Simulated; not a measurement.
# Mo2Sn2Sb2, PBE: a self-consistent calculation at fixed positions

Program: an electronic-structure code (development build), plane waves with its own PAW datasets. The cell is a known structure type with other elements put in, then strained and with its atoms displaced. It was generated, and needn't be a real material.

## Input

Lengths are in Å, energies in eV and positions fractional. Keys for the starting density, mixing and convergence are left out.

```yaml
crystal:
  lattice:
    - [1.987594, 3.387525, 0.003464]
    - [-1.950668, 3.366205, 0.0089]
    - [-0.016423, 0.021565, 11.732634]
  atoms:
    - { symbol: Mo, position: [0.251878, 0.378576, 0.714616] }
    - { symbol: Mo, position: [0.627501, 0.697444, 0.202839] }
    - { symbol: Sn, position: [0.973325, 0.965405, 0.00492] }
    - { symbol: Sn, position: [0.997944, 0.029042, 0.501799] }
    - { symbol: Sb, position: [0.330194, 0.359066, 0.378611] }
    - { symbol: Sb, position: [0.690736, 0.653136, 0.903767] }
kpoints:
  mp_grid: { grid: [5, 5, 2], shift: [0.0, 0.0, 0.0] }
magnetization:
  spin_polarized: false
scf:
  occupations: { method: fermi_dirac }
  lower_state_search: "off"
hamiltonian:
  pseudopotentials: { kind: paw }
  xc: pbe
basis:
  ecutwfc: 420
```

## Result

- Free energy: -34919.7487 eV per cell, -5819.9581 eV per atom (its zero depends on the PAW datasets)
- Energy extrapolated to zero smearing: -34919.5992 eV per cell
- Valence electrons: 86
- k-points at the start of the run: 26
- Spin: not polarised

Electrons near each atom are the smooth valence density's integral over a sphere (radii in Å: Mo 1.40, Sn 1.40, Sb 1.40). The spheres may overlap, only waves up to 11 Å⁻¹ are summed, and the values aren't ionic charges.

| Atom | Electrons |
|---|---|
| Mo 1 | 12.11 |
| Mo 2 | 12.17 |
| Sn 3 | 12.62 |
| Sn 4 | 12.37 |
| Sb 5 | 13.29 |
| Sb 6 | 13.48 |

Long-wave Fourier components of the smooth valence density, as its integral over the cell times exp(-iG·r), in electrons:

| h k l | d, Å | Re | Im |
|---|---|---|---|
| 0 0 1 | 11.732 | 2.38 | -1.77 |
| 0 0 2 | 5.866 | 8.24 | 12.0 |
| 0 0 3 | 3.911 | 2.91 | 0.26 |
| 1 0 0 | 3.418 | 3.58 | -0.25 |
| 0 1 0 | 3.386 | -3.11 | 2.97 |
| 1 1 0 | 3.377 | -1.64 | 1.39 |
| 1 0 -1 | 3.282 | -4.43 | 11.7 |
| 1 0 1 | 3.281 | 1.79 | 24.8 |
| 0 1 1 | 3.257 | 4.04 | 16.3 |
| 0 1 -1 | 3.249 | -3.31 | 21.0 |
| 1 1 1 | 3.248 | -4.43 | -14.2 |
| 1 1 -1 | 3.242 | 0.13 | -8.86 |
| 1 0 -2 | 2.954 | 19.1 | 11.2 |
| 1 0 2 | 2.953 | 18.9 | 1.37 |

This state isn't known to be the ground state.
